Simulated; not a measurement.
# S2KCr, r2SCAN +U: a self-consistent calculation at fixed positions

Program: an electronic-structure code (development build), plane waves with its own PAW datasets. The cell is strained, with displaced atoms. It was generated, and needn't be a real material.

## Input

Lengths are in Å, energies in eV and positions fractional. Keys for the starting density, mixing and convergence are left out.

```yaml
crystal:
  lattice:
    - [3.581149, 0.084463, -0.03675]
    - [-1.717427, 2.973511, 0.086945]
    - [-0.12041, -1.856134, 7.176863]
  atoms:
    - { symbol: S, position: [0.399228, 0.488704, 0.84349] }
    - { symbol: S, position: [0.771955, 0.433883, 0.136085] }
    - { symbol: K, position: [0.474789, 0.00564, 0.508962] }
    - { symbol: Cr, position: [0.003399, 0.939804, 0.988966] }
kpoints:
  mp_grid: { grid: [6, 6, 3], shift: [0.5, 0.5, 0.5] }
magnetization:
  spin_polarized: true
scf:
  occupations: { method: fermi_dirac }
hamiltonian:
  pseudopotentials: { kind: paw }
  xc: r2scan
  hubbard:
    projectors: all-electron-ortho-atomic
    sites: [{ species: Cr, l: d, u_eff: 6.7 }]
basis:
  ecutwfc: 500
```

## Result

- Free energy: -6735.4778 eV per cell, -1683.8694 eV per atom (its zero depends on the PAW datasets)
- Energy extrapolated to zero smearing: -6735.4772 eV per cell
- Valence electrons: 35
- k-points at the start of the run: 54
- Spin: collinear
- Total spin moment of the cell: about 3.0 μB

Electrons near each atom are the smooth valence density's integral over a sphere (radii in Å: S 1.32, K 1.40, Cr 1.40). The spheres may overlap, only waves up to 11 Å⁻¹ are summed, and the values aren't ionic charges. The spin moments are the program's own, from other spheres that don't overlap.

| Atom | Electrons | Spin moment, μB |
|---|---|---|
| S 1 | 5.77 | -0.14 |
| S 2 | 5.70 | -0.17 |
| K 3 | 7.88 | 0.00 |
| Cr 4 | 14.10 | 2.80 |

Eigenvalues of the Hubbard occupation matrices (spin up; spin down):

- Cr 4 3d: 0.55 0.61 0.98 0.98 0.99; 0.05 0.06 0.07 0.18 0.30

Long-wave Fourier components of the smooth valence density, as the integral over the cell of the density times exp(-iG·r), in electrons:

| h k l | d, Å | Re | Im |
|---|---|---|---|
| 0 0 1 | 7.216 | 11.4 | 1.75 |
| 0 0 2 | 3.608 | 14.0 | 0.54 |
| 1 0 0 | 3.112 | 2.49 | 0.07 |
| 1 0 -1 | 3.015 | 9.96 | 3.30 |
| 1 -1 0 | 3.000 | 4.53 | -5.48 |
| 0 1 -1 | 2.964 | 1.48 | 2.31 |
| 0 1 0 | 2.935 | 8.52 | 2.02 |
| 1 -1 1 | 2.872 | 11.0 | -0.15 |
| 1 0 1 | 2.723 | 15.4 | -0.17 |
| 1 -1 -1 | 2.679 | 14.8 | -5.77 |
| 0 1 -2 | 2.582 | 14.2 | 2.52 |
| 1 0 -2 | 2.538 | 1.85 | -0.56 |
| 0 1 1 | 2.526 | 0.71 | 3.15 |
| 1 -1 2 | 2.427 | 1.08 | -0.32 |

This state isn't known to be the ground state.
